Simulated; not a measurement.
# NaCl, r2SCAN: a self-consistent calculation at fixed positions

Program: an electronic-structure code (development build), plane waves with its own PAW datasets. The cell matches entry 9003313 of the Crystallography Open Database, at 1.025 times its volume per atom.

## Input

Lengths are in Å, energies in eV and positions fractional. Keys for the starting density, mixing and convergence are left out.

```yaml
crystal:
  lattice:
    - [0.0, 2.90532956, 2.90532956]
    - [2.90532956, 0.0, 2.90532956]
    - [2.90532956, 2.90532956, 0.0]
  atoms:
    - { symbol: Na, position: [0.0, 0.0, 0.0] }
    - { symbol: Cl, position: [0.5, 0.5, 0.5] }
kpoints:
  mp_grid: { grid: [5, 5, 5], shift: [0.0, 0.0, 0.0] }
magnetization:
  spin_polarized: false
scf:
  occupations: { method: fermi_dirac }
  lower_state_search: "off"
hamiltonian:
  pseudopotentials: { kind: paw }
  xc: r2scan
basis:
  ecutwfc: 500
```

## Result

- Free energy: -2576.2885 eV per cell, -1288.1442 eV per atom (its zero depends on the PAW datasets)
- Energy extrapolated to zero smearing: -2576.2885 eV per cell
- Valence electrons: 16
- k-points at the start of the run: 10
- Spin: not polarised

Electrons near each atom are the smooth valence density's integral over a sphere (radii in Å: Na 1.40, Cl 1.28). The spheres may overlap, only waves up to 11 Å⁻¹ are summed, and the values aren't ionic charges.

| Atom | Electrons |
|---|---|
| Na 1 | 8.19 |
| Cl 2 | 6.23 |

Long-wave Fourier components of the smooth valence density, as its integral over the cell times exp(-iG·r), in electrons:

| h k l | d, Å | Re | Im |
|---|---|---|---|
| 1 1 1 | 3.355 | 2.81 | 0.00 |
| 0 0 1 | 3.355 | 2.81 | 0.00 |
| 0 1 0 | 3.355 | 2.81 | 0.00 |
| 1 0 0 | 3.355 | 2.81 | 0.00 |
| 0 1 1 | 2.905 | 9.95 | 0.00 |
| 1 0 1 | 2.905 | 9.95 | 0.00 |
| 1 1 0 | 2.905 | 9.95 | 0.00 |
| 1 2 1 | 2.054 | 6.94 | 0.00 |
| 2 1 1 | 2.054 | 6.94 | 0.00 |
| 0 1 -1 | 2.054 | 6.94 | 0.00 |
| 1 0 -1 | 2.054 | 6.94 | 0.00 |
| 1 1 2 | 2.054 | 6.94 | 0.00 |
| 1 -1 0 | 2.054 | 6.94 | 0.00 |
| 0 1 2 | 1.752 | 4.04 | 0.00 |

This state isn't known to be the ground state.
